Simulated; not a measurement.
# S7MnMg2Sc4, PBE: a self-consistent calculation at fixed positions

Program: an electronic-structure code (development build), plane waves with its own PAW datasets. The cell is a crystal's, with a point defect. It was generated, and needn't be a real material.

## Input

Lengths are in Å, energies in eV and positions fractional. Keys for the starting density, mixing and convergence are left out.

```yaml
crystal:
  lattice:
    - [-0.323656, 5.177213, 5.19927]
    - [5.234994, -0.21926, 5.094874]
    - [5.411807, 5.249632, -0.396074]
  atoms:
    - { symbol: S, position: [0.375486, 0.410269, 0.384379] }
    - { symbol: S, position: [0.391815, 0.84771, 0.878213] }
    - { symbol: S, position: [0.402694, 0.399098, 0.854079] }
    - { symbol: Mn, position: [0.8569, 0.403578, 0.858301] }
    - { symbol: S, position: [0.883671, 0.422677, 0.348066] }
    - { symbol: S, position: [0.845039, 0.878384, 0.837188] }
    - { symbol: S, position: [0.394863, 0.841789, 0.373252] }
    - { symbol: S, position: [0.841431, 0.890189, 0.409023] }
    - { symbol: Mg, position: [0.972098, 0.000208, 0.017346] }
    - { symbol: Mg, position: [0.28489, 0.221125, 0.263338] }
    - { symbol: Sc, position: [0.616827, 0.67366, 0.601526] }
    - { symbol: Sc, position: [0.103084, 0.625226, 0.665615] }
    - { symbol: Sc, position: [0.623794, 0.617358, 0.102782] }
    - { symbol: Sc, position: [0.638801, 0.114262, 0.62978] }
kpoints:
  mp_grid: { grid: [3, 3, 3], shift: [0.0, 0.0, 0.5] }
magnetization:
  spin_polarized: false
scf:
  occupations: { method: fermi_dirac }
  lower_state_search: "off"
hamiltonian:
  pseudopotentials: { kind: paw }
  xc: pbe
basis:
  ecutwfc: 420
```

## Result

- Free energy: -22618.3035 eV per cell, -1615.5931 eV per atom (its zero depends on the PAW datasets)
- Energy extrapolated to zero smearing: -22618.0716 eV per cell
- Valence electrons: 121
- k-points at the start of the run: 14
- Spin: not polarised

Electrons near each atom are the smooth valence density's integral over a sphere (radii in Å: S 1.32, Mn 1.40, Mg 1.40, Sc 1.40). The spheres may overlap, only waves up to 11 Å⁻¹ are summed, and the values aren't ionic charges.

| Atom | Electrons |
|---|---|
| S 1 | 5.41 |
| S 2 | 5.41 |
| S 3 | 5.32 |
| Mn 4 | 14.37 |
| S 5 | 5.26 |
| S 6 | 5.60 |
| S 7 | 5.44 |
| S 8 | 5.49 |
| Mg 9 | 8.89 |
| Mg 10 | 9.03 |
| Sc 11 | 9.79 |
| Sc 12 | 9.61 |
| Sc 13 | 9.67 |
| Sc 14 | 9.66 |

Long-wave Fourier components of the smooth valence density, as its integral over the cell times exp(-iG·r), in electrons:

| h k l | d, Å | Re | Im |
|---|---|---|---|
| 0 0 1 | 6.458 | 0.25 | 13.6 |
| 1 0 0 | 6.337 | -3.21 | 16.9 |
| 0 1 0 | 6.188 | -11.2 | 5.44 |
| 1 1 1 | 5.854 | 3.03 | -11.9 |
| 0 1 1 | 5.466 | -7.08 | -10.0 |
| 1 1 0 | 5.322 | -3.57 | -6.67 |
| 1 0 1 | 5.315 | -3.46 | 11.0 |
| 1 0 -1 | 4.004 | 24.7 | -1.62 |
| 0 1 -1 | 3.872 | 6.27 | 2.02 |
| 1 -1 0 | 3.871 | 7.00 | 1.38 |
| 1 1 2 | 3.753 | 24.1 | -5.55 |
| 2 1 1 | 3.659 | 22.9 | 0.80 |
| 1 2 1 | 3.647 | 7.59 | 2.90 |
| 1 -1 -1 | 3.379 | 10.4 | 19.3 |

This state isn't known to be the ground state.
